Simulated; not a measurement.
# Cu2Sc2O4, r2SCAN +U: a self-consistent calculation at fixed positions

Program: an electronic-structure code (development build), plane waves with its own PAW datasets. The cell matches entry 4000161 of the Crystallography Open Database, at 0.992 times its volume per atom.

## Input

Lengths are in Å, energies in eV and positions fractional. Keys for the starting density, mixing and convergence are left out.

```yaml
crystal:
  lattice:
    - [3.20899066, 0.0, 0.0]
    - [-1.60449533, 2.77906391, 0.0]
    - [0.0, 0.0, 11.37554423]
  atoms:
    - { symbol: Cu, position: [0.3333, 0.6667, 0.25] }
    - { symbol: Cu, position: [0.6666, 0.3333, 0.75] }
    - { symbol: Sc, position: [0.0, 0.0, 0.0] }
    - { symbol: Sc, position: [0.0, 0.0, 0.5] }
    - { symbol: O, position: [0.3333, 0.6667, 0.0895] }
    - { symbol: O, position: [0.6666, 0.3333, 0.5895] }
    - { symbol: O, position: [0.3333, 0.6667, 0.4105] }
    - { symbol: O, position: [0.6667, 0.3334, 0.9105] }
kpoints:
  mp_grid: { grid: [6, 6, 2], shift: [0.0, 0.0, 0.0] }
magnetization:
  spin_polarized: false
scf:
  occupations: { method: fermi_dirac }
hamiltonian:
  pseudopotentials: { kind: paw }
  xc: r2scan
  hubbard:
    projectors: all-electron-ortho-atomic
    sites: [{ species: Cu, l: d, u_eff: 1.62 }]
basis:
  ecutwfc: 500
```

## Result

- Free energy: -19827.8930 eV per cell, -2478.4866 eV per atom (its zero depends on the PAW datasets)
- Energy extrapolated to zero smearing: -19827.8930 eV per cell
- Valence electrons: 84
- k-points at the start of the run: 40
- Spin: not polarised

Electrons near each atom are the smooth valence density's integral over a sphere (radii in Å: Cu 1.40, Sc 1.40, O 0.95). The spheres may overlap, only waves up to 11 Å⁻¹ are summed, and the values aren't ionic charges.

| Atom | Electrons |
|---|---|
| Cu 1 | 19.03 |
| Cu 2 | 19.03 |
| Sc 3 | 9.96 |
| Sc 4 | 9.96 |
| O 5 | 5.82 |
| O 6 | 5.82 |
| O 7 | 5.82 |
| O 8 | 5.82 |

Eigenvalues of the Hubbard occupation matrices (for one spin):

- Cu 1 3d: 0.86 0.99 0.99 1.00 1.00
- Cu 2 3d: 0.86 0.99 0.99 1.00 1.00

Long-wave Fourier components of the smooth valence density, as its integral over the cell times exp(-iG·r), in electrons:

| h k l | d, Å | Re | Im |
|---|---|---|---|
| 0 0 2 | 5.688 | -7.15 | 0.00 |
| 0 0 4 | 2.844 | 29.6 | 0.00 |
| 1 0 0 | 2.779 | -11.0 | -0.01 |
| 1 -1 0 | 2.779 | -11.0 | -0.01 |
| 0 1 0 | 2.779 | -10.9 | 0.00 |
| 1 0 1 | 2.700 | -31.7 | -0.01 |
| 1 0 -1 | 2.700 | 31.7 | 0.01 |
| 1 -1 1 | 2.700 | 31.7 | 0.01 |
| 1 -1 -1 | 2.700 | -31.7 | -0.01 |
| 0 1 1 | 2.700 | 31.7 | 0.00 |
| 0 1 -1 | 2.700 | -31.7 | 0.00 |
| 1 0 2 | 2.497 | 20.4 | 0.01 |
| 1 0 -2 | 2.497 | 20.4 | 0.00 |
| 1 -1 2 | 2.497 | 20.4 | 0.00 |

This state isn't known to be the ground state.
